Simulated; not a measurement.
# W3O8, PBE: a self-consistent calculation at fixed positions

Program: an electronic-structure code (development build), plane waves with its own PAW datasets. The cell is strained, with displaced atoms. It was generated, and needn't be a real material.

## Input

Lengths are in Å, energies in eV and positions fractional. Keys for the starting density, mixing and convergence are left out.

```yaml
crystal:
  lattice:
    - [3.147065, 5.202548, -0.034572]
    - [3.191609, -5.229821, 0.01123]
    - [0.013882, 0.016678, -3.804241]
  atoms:
    - { symbol: W, position: [0.989861, 0.00553, 0.019821] }
    - { symbol: W, position: [0.321798, 0.681874, 0.021303] }
    - { symbol: W, position: [0.67289, 0.321987, 0.994679] }
    - { symbol: O, position: [0.502013, 0.486655, 0.99033] }
    - { symbol: O, position: [0.024808, 0.005975, 0.494971] }
    - { symbol: O, position: [0.307599, 0.700112, 0.505103] }
    - { symbol: O, position: [0.698479, 0.304896, 0.499855] }
    - { symbol: O, position: [0.324044, 0.011733, 0.832048] }
    - { symbol: O, position: [0.672551, 0.999549, 0.822502] }
    - { symbol: O, position: [0.003206, 0.307776, 0.153172] }
    - { symbol: O, position: [0.985933, 0.692591, 0.164127] }
kpoints:
  mp_grid: { grid: [4, 4, 5], shift: [0.0, 0.0, 0.5] }
magnetization:
  spin_polarized: false
scf:
  occupations: { method: fermi_dirac }
  lower_state_search: "off"
hamiltonian:
  pseudopotentials: { kind: paw }
  xc: pbe
basis:
  ecutwfc: 420
```

## Result

- Free energy: -35690.2578 eV per cell, -3244.5689 eV per atom (its zero depends on the PAW datasets)
- Energy extrapolated to zero smearing: -35690.1721 eV per cell
- Valence electrons: 90
- k-points at the start of the run: 42
- Spin: not polarised

Electrons near each atom are the smooth valence density's integral over a sphere (radii in Å: W 1.40, O 0.95). The spheres may overlap, only waves up to 11 Å⁻¹ are summed, and the values aren't ionic charges.

| Atom | Electrons |
|---|---|
| W 1 | 13.19 |
| W 2 | 12.84 |
| W 3 | 13.30 |
| O 4 | 5.90 |
| O 5 | 5.81 |
| O 6 | 5.78 |
| O 7 | 5.79 |
| O 8 | 5.66 |
| O 9 | 5.70 |
| O 10 | 5.78 |
| O 11 | 5.71 |

Long-wave Fourier components of the smooth valence density, as its integral over the cell times exp(-iG·r), in electrons:

| h k l | d, Å | Re | Im |
|---|---|---|---|
| 0 1 0 | 5.438 | 5.18 | -1.26 |
| 1 0 0 | 5.396 | 3.26 | 0.13 |
| 1 -1 0 | 5.216 | -8.20 | -0.84 |
| 0 0 1 | 3.804 | 26.3 | -1.28 |
| 1 1 0 | 3.169 | 32.7 | -0.61 |
| 1 0 1 | 3.125 | -3.04 | -11.4 |
| 0 1 1 | 3.120 | -1.09 | 8.76 |
| 0 1 -1 | 3.115 | -3.97 | -10.5 |
| 1 0 -1 | 3.093 | -1.53 | 13.4 |
| 1 -1 1 | 3.087 | 2.86 | -1.15 |
| 1 -1 -1 | 3.061 | 1.34 | 1.86 |
| 1 -2 0 | 3.060 | 18.6 | 1.63 |
| 2 -1 0 | 3.038 | 21.1 | 0.47 |
| 0 2 0 | 2.719 | 1.93 | -0.26 |

This state isn't known to be the ground state.
